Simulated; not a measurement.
# HfPb, PBE: a self-consistent calculation at fixed positions

Program: an electronic-structure code (development build), plane waves with its own PAW datasets. The cell is a known structure type with other elements put in, at an estimated volume. It was generated, and needn't be a real material.

## Input

Lengths are in Å, energies in eV and positions fractional. Keys for the starting density, mixing and convergence are left out.

```yaml
crystal:
  lattice:
    - [3.531209, 0.0, 0.0]
    - [0.0, 3.531209, 0.0]
    - [0.0, 0.0, 3.531209]
  atoms:
    - { symbol: Hf, position: [0.0, 0.0, 0.0] }
    - { symbol: Pb, position: [0.5, 0.5, 0.5] }
kpoints:
  mp_grid: { grid: [5, 5, 5], shift: [0.5, 0.5, 0.5] }
magnetization:
  spin_polarized: false
scf:
  occupations: { method: fermi_dirac }
  lower_state_search: "off"
hamiltonian:
  pseudopotentials: { kind: paw }
  xc: pbe
basis:
  ecutwfc: 420
```

## Result

- Free energy: -27627.1812 eV per cell, -13813.5906 eV per atom (its zero depends on the PAW datasets)
- Energy extrapolated to zero smearing: -27627.1279 eV per cell
- Valence electrons: 40
- k-points at the start of the run: 10
- Spin: not polarised

Electrons near each atom are the smooth valence density's integral over a sphere (radii in Å: Hf 1.40, Pb 1.40). The spheres may overlap, only waves up to 11 Å⁻¹ are summed, and the values aren't ionic charges.

| Atom | Electrons |
|---|---|
| Hf 1 | 23.95 |
| Pb 2 | 12.32 |

Long-wave Fourier components of the smooth valence density, as its integral over the cell times exp(-iG·r), in electrons:

| h k l | d, Å | Re | Im |
|---|---|---|---|
| 0 0 1 | 3.531 | 10.4 | 0.00 |
| 0 1 0 | 3.531 | 10.4 | 0.00 |
| 1 0 0 | 3.531 | 10.4 | 0.00 |
| 0 1 1 | 2.497 | 21.1 | 0.00 |
| 0 1 -1 | 2.497 | 21.1 | 0.00 |
| 1 0 1 | 2.497 | 21.1 | 0.00 |
| 1 0 -1 | 2.497 | 21.1 | 0.00 |
| 1 1 0 | 2.497 | 21.1 | 0.00 |
| 1 -1 0 | 2.497 | 21.1 | 0.00 |
| 1 1 1 | 2.039 | 8.03 | 0.00 |
| 1 1 -1 | 2.039 | 8.03 | 0.00 |
| 1 -1 1 | 2.039 | 8.03 | 0.00 |
| 1 -1 -1 | 2.039 | 8.03 | 0.00 |
| 0 0 2 | 1.766 | 13.7 | 0.00 |

This state isn't known to be the ground state.
